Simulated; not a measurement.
# N2Cr4, HSE06: a self-consistent calculation at fixed positions

Program: an electronic-structure code (development build), plane waves with its own PAW datasets. The cell is a known structure type with other elements put in, at an estimated volume. It was generated, and needn't be a real material.

## Input

Lengths are in Å, energies in eV and positions fractional. Keys for the starting density, mixing and convergence are left out.

```yaml
crystal:
  lattice:
    - [2.74216, 0.0, 0.0]
    - [0.0, 4.748977, 0.0]
    - [0.0, 0.0, 4.381695]
  atoms:
    - { symbol: "N", position: [0.0, 0.0, 0.0] }
    - { symbol: "N", position: [0.5, 0.5, 0.5] }
    - { symbol: Cr, position: [0.0, 0.351, 0.242], spin: 3.0 }
    - { symbol: Cr, position: [0.5, 0.149, 0.742], spin: 3.0 }
    - { symbol: Cr, position: [0.0, 0.649, 0.758], spin: 3.0 }
    - { symbol: Cr, position: [0.5, 0.851, 0.258], spin: 3.0 }
kpoints:
  mp_grid: { grid: [7, 4, 4], shift: [0, 0, 0] }
magnetization:
  spin_polarized: true
scf:
  occupations: { method: fermi_dirac }
hamiltonian:
  pseudopotentials: { kind: paw }
  xc: hse06
basis:
  ecutwfc: 420
```

## Result

- Free energy: -14274.5974 eV per cell, -2379.0996 eV per atom (its zero depends on the PAW datasets)
- Energy extrapolated to zero smearing: -14274.5705 eV per cell
- Valence electrons: 66
- k-points at the start of the run: 36
- Spin: collinear
- Total spin moment of the cell: about 1.9 μB

Electrons near each atom are the smooth valence density's integral over a sphere (radii in Å: N 1.02, Cr 1.40). The spheres may overlap, only waves up to 11 Å⁻¹ are summed, and the values aren't ionic charges. The spin moments are the program's own, from other spheres that don't overlap.

| Atom | Electrons | Spin moment, μB |
|---|---|---|
| N 1 | 5.34 | -0.04 |
| N 2 | 5.34 | -0.04 |
| Cr 3 | 14.37 | 2.36 |
| Cr 4 | 14.37 | 2.36 |
| Cr 5 | 14.40 | -1.59 |
| Cr 6 | 14.40 | -1.59 |

Long-wave Fourier components of the smooth valence density, as its integral over the cell times exp(-iG·r), in electrons:

| h k l | d, Å | Re | Im |
|---|---|---|---|
| 0 1 0 | 4.749 | 0.00 | 0.05 |
| 0 1 1 | 3.220 | 5.78 | 0.00 |
| 0 1 -1 | 3.220 | 5.78 | 0.00 |
| 1 1 0 | 2.375 | -13.2 | 0.00 |
| 1 -1 0 | 2.375 | -13.2 | 0.00 |
| 0 2 0 | 2.374 | -3.78 | 0.00 |
| 1 0 1 | 2.325 | 6.81 | -0.07 |
| 1 0 -1 | 2.325 | 6.81 | 0.07 |
| 0 0 2 | 2.191 | -24.0 | 0.04 |
| 1 1 1 | 2.088 | -22.3 | -0.06 |
| 1 1 -1 | 2.088 | 22.3 | -0.06 |
| 1 -1 1 | 2.088 | 22.3 | 0.06 |
| 1 -1 -1 | 2.088 | -22.3 | 0.06 |
| 0 2 1 | 2.088 | 26.3 | -0.04 |

This state isn't known to be the ground state. A hybrid can settle in a wrong state on a partly filled d or f shell, so these values are doubtful.
